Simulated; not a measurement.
# Ru2Ge2, a composed functional: a self-consistent calculation at fixed positions

Program: an electronic-structure code (development build), plane waves with its own PAW datasets. The cell is a crystal's, with a point defect. It was generated, and needn't be a real material.

## Input

Lengths are in Å, energies in eV and positions fractional. Keys for the starting density, mixing and convergence are left out.

```yaml
crystal:
  lattice:
    - [0.016331, 4.273152, -0.01036]
    - [4.307701, 0.016331, 0.010486]
    - [2.149823, 2.156788, -4.995016]
  atoms:
    - { symbol: Ru, position: [0.820537, 0.257758, 0.556601] }
    - { symbol: Ru, position: [0.273976, 0.728418, 0.520011] }
    - { symbol: Ge, position: [0.413482, 0.316423, 0.279015] }
    - { symbol: Ge, position: [0.72326, 0.610992, 0.783734] }
kpoints:
  mp_grid: { grid: [5, 5, 4], shift: [0.5, 0.5, 0.5] }
magnetization:
  spin_polarized: false
scf:
  occupations: { method: cold, width: 0.0184 }
  lower_state_search: "off"
hamiltonian:
  pseudopotentials: { kind: paw }
  xc: { exchange: { b88: 0.46, pbe: 0.54 }, correlation: pbe }
basis:
  ecutwfc: 420
```

## Result

- Free energy: -20369.3948 eV per cell, -5092.3487 eV per atom (its zero depends on the PAW datasets)
- Energy extrapolated to zero smearing: -20369.3946 eV per cell
- Valence electrons: 60
- k-points at the start of the run: 50
- Spin: not polarised

Electrons near each atom are the smooth valence density's integral over a sphere (radii in Å: Ru 1.40, Ge 1.40). The spheres may overlap, only waves up to 11 Å⁻¹ are summed, and the values aren't ionic charges.

| Atom | Electrons |
|---|---|
| Ru 1 | 15.14 |
| Ru 2 | 15.24 |
| Ge 3 | 13.23 |
| Ge 4 | 13.47 |

Long-wave Fourier components of the smooth valence density, as the integral over the cell of the density times exp(-iG·r), in electrons:

| h k l | d, Å | Re | Im |
|---|---|---|---|
| 0 0 1 | 4.995 | -25.0 | 6.17 |
| 0 1 0 | 3.963 | -15.1 | -3.06 |
| 0 1 1 | 3.949 | -13.0 | -1.51 |
| 1 0 1 | 3.936 | -20.1 | 13.9 |
| 1 0 0 | 3.922 | -7.84 | 4.10 |
| 1 1 1 | 3.045 | 0.78 | 1.61 |
| 1 -1 0 | 3.022 | -2.97 | -5.44 |
| 0 1 -1 | 2.641 | 12.6 | 5.79 |
| 1 0 2 | 2.633 | 11.0 | -11.5 |
| 0 1 2 | 2.628 | 5.44 | 0.56 |
| 1 0 -1 | 2.620 | 13.6 | -3.33 |
| 1 1 2 | 2.600 | 16.1 | -13.4 |
| 1 1 0 | 2.600 | 10.1 | -2.92 |
| 1 -1 1 | 2.594 | 14.5 | -9.80 |

This state isn't known to be the ground state.
